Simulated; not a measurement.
# Zn12Y12Pt12, r2SCAN: a self-consistent calculation at fixed positions

Program: an electronic-structure code (development build), plane waves with its own PAW datasets. The cell is a slab in vacuum. It was generated, and needn't be a real material.

## Input

Lengths are in Å, energies in eV and positions fractional. Keys for the starting density, mixing and convergence are left out.

```yaml
crystal:
  lattice:
    - [7.177777, 0.0, 0.0]
    - [3.482999, -6.168523, 0.0]
    - [0.0, 0.0, 23.404113]
  atoms:
    - { symbol: Zn, position: [0.751413, 0.256647, 0.038765] }
    - { symbol: Zn, position: [0.750699, 0.249778, 0.198369] }
    - { symbol: Zn, position: [0.757702, 0.233987, 0.356907] }
    - { symbol: Zn, position: [0.762663, 0.244847, 0.516181] }
    - { symbol: Zn, position: [0.000599, 0.751191, 0.035972] }
    - { symbol: Zn, position: [0.0038, 0.748758, 0.199341] }
    - { symbol: Zn, position: [0.010831, 0.744672, 0.355013] }
    - { symbol: Zn, position: [0.005543, 0.755533, 0.515698] }
    - { symbol: Zn, position: [0.241062, 0.004382, 0.039966] }
    - { symbol: Zn, position: [0.249795, 0.995379, 0.199382] }
    - { symbol: Zn, position: [0.247537, 0.994375, 0.35848] }
    - { symbol: Zn, position: [0.243095, 0.003341, 0.514948] }
    - { symbol: "Y", position: [0.420394, 0.581279, 0.11715] }
    - { symbol: "Y", position: [0.42852, 0.574575, 0.278368] }
    - { symbol: "Y", position: [0.423656, 0.577274, 0.434735] }
    - { symbol: "Y", position: [0.43088, 0.577553, 0.593433] }
    - { symbol: "Y", position: [0.0008, 0.418422, 0.123005] }
    - { symbol: "Y", position: [0.006571, 0.415429, 0.276985] }
    - { symbol: "Y", position: [0.01608, 0.407154, 0.438576] }
    - { symbol: "Y", position: [0.019505, 0.401871, 0.595482] }
    - { symbol: "Y", position: [0.5878, 0.996209, 0.118051] }
    - { symbol: "Y", position: [0.590826, 0.000343, 0.277233] }
    - { symbol: "Y", position: [0.592109, 0.99342, 0.435392] }
    - { symbol: "Y", position: [0.598476, 0.992358, 0.593329] }
    - { symbol: Pt, position: [0.324827, 0.33833, 0.040887] }
    - { symbol: Pt, position: [0.335097, 0.335304, 0.201418] }
    - { symbol: Pt, position: [0.343271, 0.332166, 0.357445] }
    - { symbol: Pt, position: [0.337659, 0.332885, 0.515228] }
    - { symbol: Pt, position: [0.668493, 0.665929, 0.037398] }
    - { symbol: Pt, position: [0.668102, 0.669462, 0.200133] }
    - { symbol: Pt, position: [0.673459, 0.667104, 0.35602] }
    - { symbol: Pt, position: [0.683323, 0.661511, 0.514922] }
    - { symbol: Pt, position: [0.99721, 0.997418, 0.118769] }
    - { symbol: Pt, position: [0.007978, 0.002967, 0.276221] }
    - { symbol: Pt, position: [0.002172, 0.996231, 0.437655] }
    - { symbol: Pt, position: [0.006659, 0.995277, 0.597848] }
kpoints:
  mp_grid: { grid: [3, 3, 1], shift: [0.0, 0.5, 0.0] }
magnetization:
  spin_polarized: false
scf:
  occupations: { method: fermi_dirac }
  lower_state_search: "off"
hamiltonian:
  pseudopotentials: { kind: paw }
  xc: r2scan
basis:
  ecutwfc: 500
```

## Result

- Free energy: -236694.1857 eV per cell, -6574.8385 eV per atom (its zero depends on the PAW datasets)
- Energy extrapolated to zero smearing: -236693.8156 eV per cell
- Valence electrons: 492
- k-points at the start of the run: 5
- Spin: not polarised

Electrons near each atom are the smooth valence density's integral over a sphere (radii in Å: Zn 1.40, Y 1.40, Pt 1.40). The spheres may overlap, only waves up to 11 Å⁻¹ are summed, and the values aren't ionic charges.

| Atom | Electrons |
|---|---|
| Zn 1 | 11.19 |
| Zn 2 | 11.53 |
| Zn 3 | 11.51 |
| Zn 4 | 11.50 |
| Zn 5 | 11.17 |
| Zn 6 | 11.55 |
| Zn 7 | 11.50 |
| Zn 8 | 11.54 |
| Zn 9 | 11.19 |
| Zn 10 | 11.53 |
| Zn 11 | 11.48 |
| Zn 12 | 11.49 |
| Y 13 | 8.95 |
| Y 14 | 9.03 |
| Y 15 | 9.01 |
| Y 16 | 8.84 |
| Y 17 | 8.96 |
| Y 18 | 9.02 |
| Y 19 | 9.02 |
| Y 20 | 8.85 |
| Y 21 | 8.95 |
| Y 22 | 9.03 |
| Y 23 | 9.03 |
| Y 24 | 8.86 |
| Pt 25 | 16.98 |
| Pt 26 | 17.25 |
| Pt 27 | 17.24 |
| Pt 28 | 17.23 |
| Pt 29 | 16.97 |
| Pt 30 | 17.25 |
| Pt 31 | 17.20 |
| Pt 32 | 17.22 |
| Pt 33 | 17.21 |
| Pt 34 | 17.27 |
| Pt 35 | 17.27 |
| Pt 36 | 17.02 |

Long-wave Fourier components of the smooth valence density, as the integral over the cell of the density times exp(-iG·r), in electrons:

| h k l | d, Å | Re | Im |
|---|---|---|---|
| 0 0 1 | 23.404 | -83.6 | -209 |
| 0 0 2 | 11.702 | 67.4 | -61.6 |
| 0 0 3 | 7.801 | -21.1 | -8.62 |
| 1 0 0 | 6.250 | 22.0 | -0.06 |
| 0 1 0 | 6.168 | 18.0 | -0.06 |
| 1 1 0 | 6.158 | 19.4 | 1.77 |
| 1 0 1 | 6.039 | -10.6 | -3.61 |
| 1 0 -1 | 6.039 | -10.2 | 4.70 |
| 0 1 1 | 5.965 | -11.1 | -2.70 |
| 0 1 -1 | 5.965 | -11.4 | 5.36 |
| 1 1 1 | 5.955 | -8.58 | -6.46 |
| 1 1 -1 | 5.955 | -11.3 | 3.55 |
| 0 0 4 | 5.851 | 17.2 | -63.1 |
| 1 0 2 | 5.513 | 0.66 | -8.64 |

This state isn't known to be the ground state.
